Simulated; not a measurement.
# TeMg, r2SCAN: a self-consistent calculation at fixed positions

Program: an electronic-structure code (development build), plane waves with its own PAW datasets. The cell is a known structure type with other elements put in, at an estimated volume, with no exact symmetry. It was generated, and needn't be a real material.

## Input

Lengths are in Å, energies in eV and positions fractional. Keys for the starting density, mixing and convergence are left out.

```yaml
crystal:
  lattice:
    - [-0.05867063, 3.18332166, 3.13109093]
    - [3.06468878, -0.05950168, 3.13192198]
    - [3.01101965, 3.13048358, -0.00583255]
  atoms:
    - { symbol: Te, position: [0.038046, 0.982908, 0.986425] }
    - { symbol: Mg, position: [0.2618, 0.25306, 0.232297] }
kpoints:
  mp_grid: { grid: [5, 5, 5], shift: [0.0, 0.5, 0.0] }
magnetization:
  spin_polarized: false
scf:
  occupations: { method: fermi_dirac }
  lower_state_search: "off"
hamiltonian:
  pseudopotentials: { kind: paw }
  xc: r2scan
basis:
  ecutwfc: 500
```

## Result

- Free energy: -8923.2179 eV per cell, -4461.6089 eV per atom (its zero depends on the PAW datasets)
- Energy extrapolated to zero smearing: -8923.2179 eV per cell
- Valence electrons: 26
- k-points at the start of the run: 63
- Spin: not polarised

Electrons near each atom are the smooth valence density's integral over a sphere (radii in Å: Te 1.40, Mg 1.40). The spheres may overlap, only waves up to 11 Å⁻¹ are summed, and the values aren't ionic charges.

| Atom | Electrons |
|---|---|
| Te 1 | 14.34 |
| Mg 2 | 9.01 |

Long-wave Fourier components of the smooth valence density, as the integral over the cell of the density times exp(-iG·r), in electrons:

| h k l | d, Å | Re | Im |
|---|---|---|---|
| 0 1 0 | 3.656 | 10.9 | -6.43 |
| 1 0 0 | 3.655 | 10.2 | -10.2 |
| 0 0 1 | 3.573 | 11.7 | -6.58 |
| 1 1 1 | 3.564 | 10.7 | 7.04 |
| 1 0 1 | 3.185 | 2.58 | -1.80 |
| 1 1 0 | 3.134 | 2.54 | -0.63 |
| 0 1 1 | 3.066 | 2.31 | 1.18 |
| 1 -1 0 | 2.249 | 12.7 | -2.68 |
| 0 1 -1 | 2.236 | 12.9 | -0.65 |
| 2 1 1 | 2.232 | 12.7 | -2.26 |
| 1 0 -1 | 2.193 | 12.4 | -3.25 |
| 1 2 1 | 2.190 | 12.7 | 0.40 |
| 1 1 2 | 2.170 | 12.6 | 1.04 |
| 1 -1 1 | 1.931 | 5.75 | -7.05 |

This state isn't known to be the ground state.
